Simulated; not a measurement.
# AlRh3, revPBE: a self-consistent calculation at fixed positions

Program: an electronic-structure code (development build), plane waves with its own PAW datasets. The cell is a known structure type with other elements put in, at an estimated volume. It was generated, and needn't be a real material.

## Input

Lengths are in Å, energies in eV and positions fractional. Keys for the starting density, mixing and convergence are left out.

```yaml
crystal:
  lattice:
    - [0.0, 4.26601685, 0.0]
    - [4.26601685, 0.0, 0.0]
    - [2.13300893, 2.13300893, -4.13315661]
  atoms:
    - { symbol: Al, position: [0.0, 0.0, 0.0] }
    - { symbol: Rh, position: [0.5, 0.5, 0.0] }
    - { symbol: Rh, position: [0.25, 0.75, 0.5] }
    - { symbol: Rh, position: [0.75, 0.25, 0.5] }
kpoints:
  mp_grid: { grid: [5, 5, 4], shift: [0.0, 0.0, 0.0] }
magnetization:
  spin_polarized: false
scf:
  occupations: { method: tetrahedron }
  lower_state_search: "off"
hamiltonian:
  pseudopotentials: { kind: paw }
  xc: revpbe
basis:
  ecutwfc: 420
```

## Result

- Free energy: -19763.9568 eV per cell, -4940.9892 eV per atom (its zero depends on the PAW datasets)
- Valence electrons: 54
- k-points at the start of the run: 33
- Spin: not polarised

Electrons near each atom are the smooth valence density's integral over a sphere (radii in Å: Al 1.40, Rh 1.40). The spheres may overlap, only waves up to 11 Å⁻¹ are summed, and the values aren't ionic charges.

| Atom | Electrons |
|---|---|
| Al 1 | 1.75 |
| Rh 2 | 15.86 |
| Rh 3 | 15.88 |
| Rh 4 | 15.88 |

Long-wave Fourier components of the smooth valence density, as its integral over the cell times exp(-iG·r), in electrons:

| h k l | d, Å | Re | Im |
|---|---|---|---|
| 0 0 1 | 4.133 | -12.0 | 0.00 |
| 0 1 0 | 3.791 | -11.6 | 0.00 |
| 0 1 1 | 3.791 | -11.6 | 0.00 |
| 1 0 0 | 3.791 | -11.6 | 0.00 |
| 1 0 1 | 3.791 | -11.6 | 0.00 |
| 1 1 1 | 3.017 | -10.3 | 0.00 |
| 1 -1 0 | 3.017 | -10.3 | 0.00 |
| 1 1 0 | 2.437 | 26.0 | 0.00 |
| 1 1 2 | 2.437 | 26.0 | 0.00 |
| 1 -1 1 | 2.437 | 26.0 | 0.00 |
| 1 -1 -1 | 2.437 | 26.0 | 0.00 |
| 0 1 2 | 2.315 | -8.19 | 0.00 |
| 0 1 -1 | 2.315 | -8.19 | 0.00 |
| 1 0 2 | 2.315 | -8.19 | 0.00 |

This state isn't known to be the ground state.
